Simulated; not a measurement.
# Ge4N4O2, a composed functional: a self-consistent calculation at fixed positions

Program: an electronic-structure code (development build), plane waves with its own PAW datasets. The cell is a slab in vacuum. It was generated, and needn't be a real material.

## Input

Lengths are in Å, energies in eV and positions fractional. Keys for the starting density, mixing and convergence are left out.

```yaml
crystal:
  lattice:
    - [5.079128, 0.0, 0.0]
    - [0.150072, -5.872151, 0.0]
    - [0.0, 0.0, 14.325652]
  atoms:
    - { symbol: Ge, position: [0.639989, 0.606637, 0.276997] }
    - { symbol: Ge, position: [0.153714, 0.909022, 0.046984] }
    - { symbol: Ge, position: [0.636235, 0.620868, 0.050844] }
    - { symbol: Ge, position: [0.127597, 0.86477, 0.291065] }
    - { symbol: "N", position: [0.29912, 0.594503, 0.297656] }
    - { symbol: "N", position: [0.820072, 0.892956, 0.032923] }
    - { symbol: "N", position: [0.288499, 0.622431, 0.039233] }
    - { symbol: "N", position: [0.771624, 0.873519, 0.298082] }
    - { symbol: O, position: [0.770438, 0.462828, 0.172032] }
    - { symbol: O, position: [0.238651, 0.029986, 0.159851] }
kpoints:
  mp_grid: { grid: [4, 3, 1], shift: [0.5, 0.0, 0.0] }
magnetization:
  spin_polarized: false
scf:
  occupations: { method: gaussian, width: 0.0653 }
  lower_state_search: "off"
hamiltonian:
  pseudopotentials: { kind: paw }
  xc: { exchange: slater, correlation: pbe }
basis:
  ecutwfc: 420
```

## Result

- Free energy: -19271.4478 eV per cell, -1927.1448 eV per atom (its zero depends on the PAW datasets)
- Energy extrapolated to zero smearing: -19271.4467 eV per cell
- Valence electrons: 88
- k-points at the start of the run: 6
- Spin: not polarised

Electrons near each atom are the smooth valence density's integral over a sphere (radii in Å: Ge 1.40, N 1.02, O 0.95). The spheres may overlap, only waves up to 11 Å⁻¹ are summed, and the values aren't ionic charges.

| Atom | Electrons |
|---|---|
| Ge 1 | 14.11 |
| Ge 2 | 14.13 |
| Ge 3 | 13.43 |
| Ge 4 | 13.43 |
| N 5 | 4.85 |
| N 6 | 4.83 |
| N 7 | 4.83 |
| N 8 | 4.86 |
| O 9 | 5.50 |
| O 10 | 5.49 |

Long-wave Fourier components of the smooth valence density, as the integral over the cell of the density times exp(-iG·r), in electrons:

| h k l | d, Å | Re | Im |
|---|---|---|---|
| 0 0 1 | 14.326 | 33.0 | -56.9 |
| 0 0 2 | 7.163 | -7.33 | -13.2 |
| 0 1 0 | 5.872 | -0.31 | 41.5 |
| 0 1 1 | 5.433 | 27.2 | 15.6 |
| 0 1 -1 | 5.433 | -23.5 | 11.3 |
| 1 0 0 | 5.077 | 0.81 | -0.32 |
| 1 0 1 | 4.786 | 0.70 | -1.28 |
| 1 0 -1 | 4.786 | -0.95 | -0.50 |
| 0 0 3 | 4.775 | 30.2 | -0.27 |
| 0 1 2 | 4.541 | 3.49 | -1.23 |
| 0 1 -2 | 4.541 | 5.83 | -0.55 |
| 1 0 2 | 4.142 | 0.15 | -2.16 |
| 1 0 -2 | 4.142 | 0.12 | -3.56 |
| 1 1 0 | 3.890 | 23.3 | -22.8 |

This state isn't known to be the ground state.
